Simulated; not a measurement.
# Ga2Sc3S8NaH, PBE: a self-consistent calculation at fixed positions

Program: an electronic-structure code (development build), plane waves with its own PAW datasets. The cell is a crystal's, with a point defect. It was generated, and needn't be a real material.

## Input

Lengths are in Å, energies in eV and positions fractional. Keys for the starting density, mixing and convergence are left out.

```yaml
crystal:
  lattice:
    - [3.929934, 6.570213, 0.230036]
    - [-3.642227, 6.404105, 0.174371]
    - [0.044584, 0.187009, 6.156069]
  atoms:
    - { symbol: Ga, position: [0.662647, 0.664525, 0.396795] }
    - { symbol: Ga, position: [0.335942, 0.332545, 0.606374] }
    - { symbol: Sc, position: [0.502482, 0.496107, 0.999714] }
    - { symbol: Sc, position: [0.995935, 0.504757, 0.999222] }
    - { symbol: Sc, position: [0.499845, 0.003114, 0.999497] }
    - { symbol: S, position: [0.66518, 0.671894, 0.773659] }
    - { symbol: S, position: [0.341637, 0.323951, 0.235874] }
    - { symbol: S, position: [0.361812, 0.816251, 0.236947] }
    - { symbol: S, position: [0.812836, 0.362517, 0.241732] }
    - { symbol: S, position: [0.833882, 0.808207, 0.234055] }
    - { symbol: S, position: [0.182878, 0.171837, 0.759884] }
    - { symbol: S, position: [0.175779, 0.643261, 0.771923] }
    - { symbol: S, position: [0.6414, 0.178815, 0.766572] }
    - { symbol: Na, position: [0.992762, 0.000274, 0.513433] }
    - { symbol: H, position: [0.920962, 0.021639, 0.989631] }
kpoints:
  mp_grid: { grid: [3, 3, 3], shift: [0.0, 0.5, 0.5] }
magnetization:
  spin_polarized: false
scf:
  occupations: { method: fermi_dirac }
  lower_state_search: "off"
hamiltonian:
  pseudopotentials: { kind: paw }
  xc: pbe
basis:
  ecutwfc: 420
```

## Result

- Free energy: -22709.2376 eV per cell, -1513.9492 eV per atom (its zero depends on the PAW datasets)
- Energy extrapolated to zero smearing: -22709.1955 eV per cell
- Valence electrons: 117
- k-points at the start of the run: 14
- Spin: not polarised

Electrons near each atom are the smooth valence density's integral over a sphere (radii in Å: Ga 1.40, Sc 1.40, S 1.32, Na 1.40, H 0.66). The spheres may overlap, only waves up to 11 Å⁻¹ are summed, and the values aren't ionic charges.

| Atom | Electrons |
|---|---|
| Ga 1 | 12.51 |
| Ga 2 | 12.48 |
| Sc 3 | 9.62 |
| Sc 4 | 9.66 |
| Sc 5 | 9.68 |
| S 6 | 5.46 |
| S 7 | 5.45 |
| S 8 | 5.44 |
| S 9 | 5.48 |
| S 10 | 5.44 |
| S 11 | 5.43 |
| S 12 | 5.45 |
| S 13 | 5.46 |
| Na 14 | 8.28 |
| H 15 | 0.47 |

Long-wave Fourier components of the smooth valence density, as its integral over the cell times exp(-iG·r), in electrons:

| h k l | d, Å | Re | Im |
|---|---|---|---|
| 1 0 0 | 6.660 | -15.6 | 1.19 |
| 1 1 0 | 6.473 | -14.2 | 0.87 |
| 0 1 0 | 6.412 | -14.7 | 0.01 |
| 0 0 1 | 6.147 | 6.12 | 0.92 |
| 1 0 1 | 4.616 | 6.12 | 1.20 |
| 1 1 1 | 4.600 | -20.3 | 0.97 |
| 0 1 1 | 4.481 | 5.92 | 1.71 |
| 1 0 -1 | 4.424 | -19.3 | -0.36 |
| 0 1 -1 | 4.395 | -19.3 | -0.99 |
| 1 1 -1 | 4.328 | 5.72 | 0.55 |
| 2 1 0 | 3.821 | 20.7 | 1.86 |
| 1 -1 0 | 3.783 | 20.8 | -1.50 |
| 1 2 0 | 3.680 | 20.8 | 0.37 |
| 2 1 1 | 3.337 | -27.2 | 0.16 |

This state isn't known to be the ground state.
